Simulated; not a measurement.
# Cl6CaPd4, LDA with spin-orbit coupling: a self-consistent calculation at fixed positions

Program: an electronic-structure code (development build), plane waves with its own PAW datasets. The cell is a known structure type with other elements put in, at an estimated volume. It was generated, and needn't be a real material.

## Input

Lengths are in Å, energies in eV and positions fractional. Keys for the starting density, mixing and convergence are left out.

```yaml
crystal:
  lattice:
    - [6.323704, 0.0, 0.0]
    - [0.584607, 6.35005, 0.0]
    - [1.815191, 1.877168, 6.874798]
  atoms:
    - { symbol: Cl, position: [0.1227, 0.6477, 0.1084] }
    - { symbol: Cl, position: [0.8773, 0.3523, 0.8916] }
    - { symbol: Ca, position: [0.0, 0.0, 0.0] }
    - { symbol: Cl, position: [0.2157, 0.0229, 0.6954] }
    - { symbol: Cl, position: [0.7843, 0.9771, 0.3046] }
    - { symbol: Cl, position: [0.27, 0.127, 0.0884] }
    - { symbol: Cl, position: [0.73, 0.873, 0.9116] }
    - { symbol: Pd, position: [0.50408, 0.4202, 0.28775] }
    - { symbol: Pd, position: [0.49592, 0.5798, 0.71225] }
    - { symbol: Pd, position: [0.27738, 0.68076, 0.45809] }
    - { symbol: Pd, position: [0.72262, 0.31924, 0.54191] }
kpoints:
  mp_grid: { grid: [3, 3, 3], shift: [0.0, 0.0, 0.5] }
magnetization:
  noncollinear: true
  spin_orbit: true
scf:
  occupations: { method: fermi_dirac }
hamiltonian:
  pseudopotentials: { kind: paw_fr }
  xc: lda
basis:
  ecutwfc: 420
```

## Result

- Free energy: -35419.0428 eV per cell, -3219.9130 eV per atom (its zero depends on the PAW datasets)
- Energy extrapolated to zero smearing: -35418.7471 eV per cell
- Valence electrons: 124
- k-points at the start of the run: 14
- Spin: spinor wavefunctions, with every site's spin moment under 0.01 μB

Electrons near each atom are the smooth valence density's integral over a sphere (radii in Å: Cl 1.28, Ca 1.40, Pd 1.40). The spheres may overlap, only waves up to 11 Å⁻¹ are summed, and the values aren't ionic charges.

| Atom | Electrons |
|---|---|
| Cl 1 | 6.14 |
| Cl 2 | 6.14 |
| Ca 3 | 9.68 |
| Cl 4 | 6.13 |
| Cl 5 | 6.13 |
| Cl 6 | 6.15 |
| Cl 7 | 6.15 |
| Pd 8 | 16.89 |
| Pd 9 | 16.89 |
| Pd 10 | 16.91 |
| Pd 11 | 16.91 |

Long-wave Fourier components of the smooth valence density, as its integral over the cell times exp(-iG·r), in electrons:

| h k l | d, Å | Re | Im |
|---|---|---|---|
| 0 0 1 | 6.875 | -14.6 | 0.00 |
| 1 0 0 | 6.126 | -19.4 | 0.00 |
| 0 1 0 | 6.126 | -20.0 | 0.00 |
| 0 1 1 | 5.323 | 20.5 | 0.00 |
| 1 0 1 | 5.212 | 17.0 | 0.00 |
| 1 1 1 | 4.489 | -4.39 | 0.00 |
| 1 1 0 | 4.387 | 54.5 | 0.00 |
| 1 -1 0 | 4.278 | 8.49 | 0.00 |
| 1 0 -1 | 4.124 | 29.1 | 0.00 |
| 0 1 -1 | 4.072 | 26.3 | 0.00 |
| 1 -1 -1 | 3.669 | 24.5 | 0.00 |
| 1 -1 1 | 3.597 | 13.1 | 0.00 |
| 0 0 2 | 3.437 | 4.82 | 0.00 |
| 0 1 2 | 3.405 | 6.53 | 0.00 |

This state isn't known to be the ground state.
